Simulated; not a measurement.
# Pb2Cu2F4, r2SCAN: a self-consistent calculation at fixed positions

Program: an electronic-structure code (development build), plane waves with its own PAW datasets. The cell is a known structure type with other elements put in, at an estimated volume. It was generated, and needn't be a real material.

## Input

Lengths are in Å, energies in eV and positions fractional. Keys for the starting density, mixing and convergence are left out.

```yaml
crystal:
  lattice:
    - [0.0, 0.0, 4.72753958]
    - [4.79855381, -2.77108932, 2.36377028]
    - [4.79855381, 2.77108932, -2.36377028]
  atoms:
    - { symbol: Pb, position: [0.0247, 0.75, 0.25] }
    - { symbol: Pb, position: [0.9753, 0.25, 0.75] }
    - { symbol: Cu, position: [0.5, 0.0, 0.5] }
    - { symbol: Cu, position: [0.5, 0.5, 0.0] }
    - { symbol: F, position: [0.0, 0.354, 0.354] }
    - { symbol: F, position: [0.5, 0.146, 0.146] }
    - { symbol: F, position: [0.0, 0.646, 0.646] }
    - { symbol: F, position: [0.5, 0.854, 0.854] }
kpoints:
  mp_grid: { grid: [5, 4, 4], shift: [0.0, 0.0, 0.0] }
magnetization:
  spin_polarized: false
scf:
  occupations: { method: fermi_dirac }
  lower_state_search: "off"
hamiltonian:
  pseudopotentials: { kind: paw }
  xc: r2scan
basis:
  ecutwfc: 500
```

## Result

- Free energy: -40340.8185 eV per cell, -5042.6023 eV per atom (its zero depends on the PAW datasets)
- Energy extrapolated to zero smearing: -40340.7724 eV per cell
- Valence electrons: 94
- k-points at the start of the run: 27
- Spin: not polarised

Electrons near each atom are the smooth valence density's integral over a sphere (radii in Å: Pb 1.40, Cu 1.40, F 0.96). The spheres may overlap, only waves up to 11 Å⁻¹ are summed, and the values aren't ionic charges.

| Atom | Electrons |
|---|---|
| Pb 1 | 11.91 |
| Pb 2 | 11.91 |
| Cu 3 | 18.47 |
| Cu 4 | 18.47 |
| F 5 | 6.75 |
| F 6 | 6.75 |
| F 7 | 6.75 |
| F 8 | 6.75 |

Long-wave Fourier components of the smooth valence density, as its integral over the cell times exp(-iG·r), in electrons:

| h k l | d, Å | Re | Im |
|---|---|---|---|
| 0 1 1 | 4.799 | -19.4 | 0.00 |
| 1 0 -1 | 4.241 | -11.8 | 0.00 |
| 1 1 0 | 4.241 | -11.8 | 0.00 |
| 1 0 0 | 3.597 | -14.0 | 0.00 |
| 1 1 -1 | 3.597 | 14.0 | 0.00 |
| 1 0 -2 | 2.878 | -42.8 | 0.00 |
| 1 1 1 | 2.878 | 42.8 | 0.00 |
| 1 2 0 | 2.878 | -42.8 | 0.00 |
| 1 -1 -1 | 2.878 | 42.8 | 0.00 |
| 0 1 -1 | 2.771 | -20.9 | 0.00 |
| 1 2 1 | 2.649 | 20.9 | 0.00 |
| 1 -1 -2 | 2.649 | 20.9 | 0.00 |
| 0 0 2 | 2.400 | 9.73 | 0.00 |
| 0 2 0 | 2.400 | 9.73 | 0.00 |

This state isn't known to be the ground state.
